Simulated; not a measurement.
# Cs2As4, PBE: a self-consistent calculation at fixed positions

Program: an electronic-structure code (development build), plane waves with its own PAW datasets. The cell is a known structure type with other elements put in, then strained and with its atoms displaced. It was generated, and needn't be a real material.

## Input

Lengths are in Å, energies in eV and positions fractional. Keys for the starting density, mixing and convergence are left out.

```yaml
crystal:
  lattice:
    - [2.583836, 4.330133, -0.089882]
    - [-2.508504, 4.28664, -0.038507]
    - [-0.079247, -0.114339, 7.665546]
  atoms:
    - { symbol: Cs, position: [0.990134, 0.005165, 0.25595] }
    - { symbol: Cs, position: [0.002088, 0.015418, 0.740813] }
    - { symbol: As, position: [0.33775, 0.325263, 0.461096] }
    - { symbol: As, position: [0.660983, 0.662772, 0.95649] }
    - { symbol: As, position: [0.336031, 0.330406, 0.039836] }
    - { symbol: As, position: [0.669339, 0.669006, 0.535529] }
kpoints:
  mp_grid: { grid: [4, 4, 3], shift: [0.0, 0.5, 0.5] }
magnetization:
  spin_polarized: false
scf:
  occupations: { method: fermi_dirac }
  lower_state_search: "off"
hamiltonian:
  pseudopotentials: { kind: paw }
  xc: pbe
basis:
  ecutwfc: 420
```

## Result

- Free energy: -30764.5473 eV per cell, -5127.4246 eV per atom (its zero depends on the PAW datasets)
- Energy extrapolated to zero smearing: -30764.4727 eV per cell
- Valence electrons: 78
- k-points at the start of the run: 24
- Spin: not polarised

Electrons near each atom are the smooth valence density's integral over a sphere (radii in Å: Cs 1.40, As 1.40). The spheres may overlap, only waves up to 11 Å⁻¹ are summed, and the values aren't ionic charges.

| Atom | Electrons |
|---|---|
| Cs 1 | 6.77 |
| Cs 2 | 6.77 |
| As 3 | 13.75 |
| As 4 | 13.73 |
| As 5 | 13.73 |
| As 6 | 13.75 |

Long-wave Fourier components of the smooth valence density, as its integral over the cell times exp(-iG·r), in electrons:

| h k l | d, Å | Re | Im |
|---|---|---|---|
| 0 0 1 | 7.662 | -0.90 | 0.02 |
| 1 0 0 | 4.415 | -14.7 | 0.41 |
| 0 1 0 | 4.351 | -13.5 | -1.13 |
| 1 1 0 | 4.306 | -14.1 | -0.71 |
| 1 0 -1 | 3.881 | 8.61 | -0.53 |
| 0 0 2 | 3.831 | 31.4 | 0.71 |
| 1 1 -1 | 3.802 | -9.58 | -0.36 |
| 0 1 1 | 3.787 | -10.5 | -0.36 |
| 0 1 -1 | 3.780 | 8.46 | 0.11 |
| 1 0 1 | 3.773 | -9.98 | -0.43 |
| 1 1 1 | 3.708 | 11.0 | -0.12 |
| 1 0 -2 | 2.941 | -22.7 | 0.71 |
| 1 1 -2 | 2.905 | -23.7 | 0.24 |
| 0 1 2 | 2.878 | -22.7 | -0.54 |

This state isn't known to be the ground state.
